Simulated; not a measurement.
# Zr2Ce2As2, a composed functional: a self-consistent calculation at fixed positions

Program: an electronic-structure code (development build), plane waves with its own PAW datasets. The cell is a known structure type with other elements put in, at an estimated volume. It was generated, and needn't be a real material.

## Input

Lengths are in Å, energies in eV and positions fractional. Keys for the starting density, mixing and convergence are left out.

```yaml
crystal:
  lattice:
    - [3.845679, 0.0, 0.0]
    - [0.0, 3.845679, 0.0]
    - [0.0, 0.0, 8.582734]
  atoms:
    - { symbol: Zr, position: [0.0, 0.5, 0.263] }
    - { symbol: Zr, position: [0.5, 0.0, 0.737] }
    - { symbol: Ce, position: [0.0, 0.5, 0.62] }
    - { symbol: Ce, position: [0.5, 0.0, 0.38] }
    - { symbol: As, position: [0.0, 0.0, 0.0] }
    - { symbol: As, position: [0.5, 0.5, 0.0] }
kpoints:
  mp_grid: { grid: [5, 5, 2], shift: [0.5, 0.5, 0.0] }
magnetization:
  spin_polarized: false
scf:
  occupations: { method: fermi_dirac }
  lower_state_search: standard
hamiltonian:
  pseudopotentials: { kind: paw }
  xc: { exchange: r2scan, correlation: pbe }
basis:
  ecutwfc: 500
```

## Result

- Free energy: -31293.5539 eV per cell, -5215.5923 eV per atom (its zero depends on the PAW datasets)
- Energy extrapolated to zero smearing: -31293.4352 eV per cell
- Valence electrons: 78
- k-points at the start of the run: 12
- Spin: not polarised

Electrons near each atom are the smooth valence density's integral over a sphere (radii in Å: Zr 1.40, Ce 1.40, As 1.40). The spheres may overlap, only waves up to 11 Å⁻¹ are summed, and the values aren't ionic charges.

| Atom | Electrons |
|---|---|
| Zr 1 | 10.31 |
| Zr 2 | 10.31 |
| Ce 3 | 9.75 |
| Ce 4 | 9.75 |
| As 5 | 14.14 |
| As 6 | 14.14 |

Long-wave Fourier components of the smooth valence density, as its integral over the cell times exp(-iG·r), in electrons:

| h k l | d, Å | Re | Im |
|---|---|---|---|
| 0 0 1 | 8.583 | 11.1 | 0.00 |
| 0 0 2 | 4.291 | 8.96 | 0.00 |
| 0 1 1 | 3.510 | 0.00 | 6.10 |
| 0 1 -1 | 3.510 | 0.00 | -6.10 |
| 1 0 1 | 3.510 | 0.00 | -6.10 |
| 1 0 -1 | 3.510 | 0.00 | 6.10 |
| 0 1 2 | 2.864 | 0.00 | 6.44 |
| 0 1 -2 | 2.864 | 0.00 | -6.44 |
| 1 0 2 | 2.864 | 0.00 | -6.44 |
| 1 0 -2 | 2.864 | 0.00 | 6.44 |
| 0 0 3 | 2.861 | 27.6 | 0.00 |
| 1 1 0 | 2.719 | 1.05 | 0.00 |
| 1 -1 0 | 2.719 | 1.05 | 0.00 |
| 1 1 1 | 2.592 | 23.7 | 0.00 |

This state isn't known to be the ground state.
